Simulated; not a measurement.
# B2Ni8La2, r2SCAN: a self-consistent calculation at fixed positions

Program: an electronic-structure code (development build), plane waves with its own PAW datasets. The cell is strained, with displaced atoms. It was generated, and needn't be a real material.

## Input

Lengths are in Å, energies in eV and positions fractional. Keys for the starting density, mixing and convergence are left out.

```yaml
crystal:
  lattice:
    - [2.628444, 4.475327, -0.115885]
    - [-2.62351, 4.472484, -0.086191]
    - [-0.039933, -0.156897, 7.543444]
  atoms:
    - { symbol: B, position: [0.331327, 0.337051, 0.505465] }
    - { symbol: B, position: [0.669869, 0.664074, 0.501624] }
    - { symbol: Ni, position: [0.498241, 0.491587, 0.25549] }
    - { symbol: Ni, position: [0.504728, 0.001266, 0.256511] }
    - { symbol: Ni, position: [0.995403, 0.5048, 0.26179] }
    - { symbol: Ni, position: [0.990997, 0.507821, 0.743056] }
    - { symbol: Ni, position: [0.502105, 0.987807, 0.74906] }
    - { symbol: Ni, position: [0.503196, 0.501775, 0.746311] }
    - { symbol: Ni, position: [0.343158, 0.324572, 0.001942] }
    - { symbol: Ni, position: [0.666924, 0.658041, 0.004658] }
    - { symbol: La, position: [0.993495, 0.996716, 0.502096] }
    - { symbol: La, position: [0.003559, 0.99851, 0.000807] }
kpoints:
  mp_grid: { grid: [4, 4, 3], shift: [0.0, 0.0, 0.0] }
magnetization:
  spin_polarized: false
scf:
  occupations: { method: methfessel_paxton, width: 0.217 }
  lower_state_search: "off"
hamiltonian:
  pseudopotentials: { kind: paw }
  xc: r2scan
basis:
  ecutwfc: 500
```

## Result

- Free energy: -59605.9461 eV per cell, -4967.1622 eV per atom (its zero depends on the PAW datasets)
- Energy extrapolated to zero smearing: -59605.9481 eV per cell
- Valence electrons: 172
- k-points at the start of the run: 26
- Spin: not polarised

Electrons near each atom are the smooth valence density's integral over a sphere (radii in Å: B 1.15, Ni 1.38, La 1.40). The spheres may overlap, only waves up to 11 Å⁻¹ are summed, and the values aren't ionic charges.

| Atom | Electrons |
|---|---|
| B 1 | 2.41 |
| B 2 | 2.44 |
| Ni 3 | 17.70 |
| Ni 4 | 17.67 |
| Ni 5 | 17.67 |
| Ni 6 | 17.68 |
| Ni 7 | 17.67 |
| Ni 8 | 17.70 |
| Ni 9 | 17.76 |
| Ni 10 | 17.77 |
| La 11 | 8.27 |
| La 12 | 8.25 |

Long-wave Fourier components of the smooth valence density, as its integral over the cell times exp(-iG·r), in electrons:

| h k l | d, Å | Re | Im |
|---|---|---|---|
| 0 0 1 | 7.538 | 25.2 | -0.47 |
| 1 0 0 | 4.530 | -36.9 | 2.84 |
| 0 1 0 | 4.527 | -36.1 | 1.03 |
| 1 1 0 | 4.471 | -35.3 | 0.02 |
| 1 0 -1 | 3.938 | -14.0 | -0.29 |
| 1 1 -1 | 3.921 | -13.7 | -1.13 |
| 0 1 -1 | 3.902 | -8.94 | -1.21 |
| 0 1 1 | 3.860 | -13.5 | -0.69 |
| 1 0 1 | 3.830 | -14.6 | 0.35 |
| 1 1 1 | 3.774 | -8.00 | -0.49 |
| 0 0 2 | 3.769 | -44.8 | 0.68 |
| 1 1 -2 | 2.945 | 21.0 | 0.93 |
| 1 0 -2 | 2.943 | 19.1 | -1.40 |
| 0 1 -2 | 2.914 | 19.2 | -2.39 |

This state isn't known to be the ground state.
